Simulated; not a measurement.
# C2Zr2, a composed functional: a self-consistent calculation at fixed positions

Program: an electronic-structure code (development build), plane waves with its own PAW datasets. The cell is strained, with displaced atoms. It was generated, and needn't be a real material.

## Input

Lengths are in Å, energies in eV and positions fractional. Keys for the starting density, mixing and convergence are left out.

```yaml
crystal:
  lattice:
    - [-2.201852, 4.895792, 2.460017]
    - [2.485618, 0.107743, 2.528297]
    - [2.402705, 2.452994, 0.190657]
  atoms:
    - { symbol: C, position: [0.979496, 0.022815, 0.993197] }
    - { symbol: C, position: [0.511563, 0.521306, 0.988555] }
    - { symbol: Zr, position: [0.237893, 0.775758, 0.515464] }
    - { symbol: Zr, position: [0.753174, 0.25536, 0.479402] }
kpoints:
  mp_grid: { grid: [2, 4, 4], shift: [0, 0, 0] }
magnetization:
  spin_polarized: false
scf:
  occupations: { method: fermi_dirac }
hamiltonian:
  pseudopotentials: { kind: paw }
  xc: { exchange: pbe, correlation: pbe, exx: { coeff: 0.262 } }
basis:
  ecutwfc: 420
```

## Result

The hybrid ran on the mesh above. Its free energy and density were then corrected to a 4×6×7 mesh, by adding the change that a PBE run showed between the two meshes.

- Free energy: -8876.7298 eV per cell, -2219.1825 eV per atom (its zero depends on the PAW datasets)
- Valence electrons: 32
- k-points at the start of the run: 20
- Spin: not polarised

Electrons near each atom are the smooth valence density's integral over a sphere (radii in Å: C 1.06, Zr 1.40). The spheres may overlap, only waves up to 11 Å⁻¹ are summed, and the values aren't ionic charges.

| Atom | Electrons |
|---|---|
| C 1 | 3.80 |
| C 2 | 3.71 |
| Zr 3 | 9.99 |
| Zr 4 | 10.17 |

Long-wave Fourier components of the smooth valence density, as its integral over the cell times exp(-iG·r), in electrons:

| h k l | d, Å | Re | Im |
|---|---|---|---|
| 1 0 0 | 5.441 | 0.87 | 0.75 |
| 0 1 1 | 2.971 | -2.05 | 0.11 |
| 1 1 1 | 2.944 | -6.58 | 0.35 |
| 0 1 0 | 2.917 | 0.75 | -0.13 |
| 1 0 1 | 2.853 | 0.71 | 0.42 |
| 1 -1 0 | 2.777 | -6.18 | -0.59 |
| 2 0 0 | 2.720 | -6.09 | -0.34 |
| 0 0 1 | 2.650 | -5.83 | 0.08 |
| 2 0 1 | 2.419 | 12.3 | 1.05 |
| 1 1 0 | 2.404 | 12.2 | -1.00 |
| 1 -1 -1 | 2.365 | 11.5 | 1.26 |
| 2 1 1 | 2.325 | 0.73 | 0.57 |
| 2 -1 0 | 2.185 | -1.27 | 0.40 |
| 1 0 -1 | 2.087 | -1.07 | 0.28 |

This state isn't known to be the ground state.
